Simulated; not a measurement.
# Ag2EuSi2, r2SCAN: a self-consistent calculation at fixed positions

Program: an electronic-structure code (development build), plane waves with its own PAW datasets. The cell is strained, with displaced atoms. It was generated, and needn't be a real material.

## Input

Lengths are in Å, energies in eV and positions fractional. Keys for the starting density, mixing and convergence are left out.

```yaml
crystal:
  lattice:
    - [-0.083441, 4.173699, -0.036021]
    - [4.122026, -0.083441, 0.054612]
    - [1.946345, 2.093243, -5.350672]
  atoms:
    - { symbol: Ag, position: [0.725845, 0.232449, 0.517864] }
    - { symbol: Ag, position: [0.279887, 0.767414, 0.481054] }
    - { symbol: Eu, position: [0.986338, 0.982143, 0.014738] }
    - { symbol: Si, position: [0.371466, 0.383338, 0.258883] }
    - { symbol: Si, position: [0.608333, 0.610665, 0.756682] }
kpoints:
  mp_grid: { grid: [5, 5, 4], shift: [0.5, 0.0, 0.5] }
magnetization:
  spin_polarized: true
scf:
  occupations: { method: fermi_dirac }
hamiltonian:
  pseudopotentials: { kind: paw }
  xc: r2scan
basis:
  ecutwfc: 500
```

## Result

- Free energy: -25267.2003 eV per cell, -5053.4401 eV per atom (its zero depends on the PAW datasets)
- Energy extrapolated to zero smearing: -25267.1420 eV per cell
- Valence electrons: 63
- k-points at the start of the run: 50
- Spin: collinear
- Total spin moment of the cell: about 6.8 μB

Electrons near each atom are the smooth valence density's integral over a sphere (radii in Å: Ag 1.40, Eu 1.40, Si 1.40). The spheres may overlap, only waves up to 11 Å⁻¹ are summed, and the values aren't ionic charges. The spin moments are the program's own, from other spheres that don't overlap.

| Atom | Electrons | Spin moment, μB |
|---|---|---|
| Ag 1 | 18.47 | -0.01 |
| Ag 2 | 18.49 | -0.01 |
| Eu 3 | 14.81 | 6.69 |
| Si 4 | 3.61 | -0.02 |
| Si 5 | 3.51 | -0.02 |

Long-wave Fourier components of the smooth valence density, as the integral over the cell of the density times exp(-iG·r), in electrons:

| h k l | d, Å | Re | Im |
|---|---|---|---|
| 0 0 1 | 5.358 | -19.1 | -1.39 |
| 1 0 1 | 3.909 | 10.8 | -0.14 |
| 0 1 0 | 3.879 | 12.0 | 1.27 |
| 1 0 0 | 3.865 | 3.93 | 0.92 |
| 0 1 1 | 3.811 | 9.40 | 0.31 |
| 1 -1 0 | 2.991 | -13.4 | 0.31 |
| 1 1 1 | 2.874 | -13.1 | 1.38 |
| 1 0 2 | 2.736 | 11.5 | -0.94 |
| 0 1 -1 | 2.734 | 4.47 | 1.90 |
| 1 0 -1 | 2.691 | 16.1 | 1.52 |
| 0 0 2 | 2.679 | 29.4 | -1.30 |
| 0 1 2 | 2.664 | 6.90 | -0.74 |
| 1 -1 1 | 2.647 | 31.3 | -1.37 |
| 1 -1 -1 | 2.578 | 30.2 | 0.07 |

This state isn't known to be the ground state.
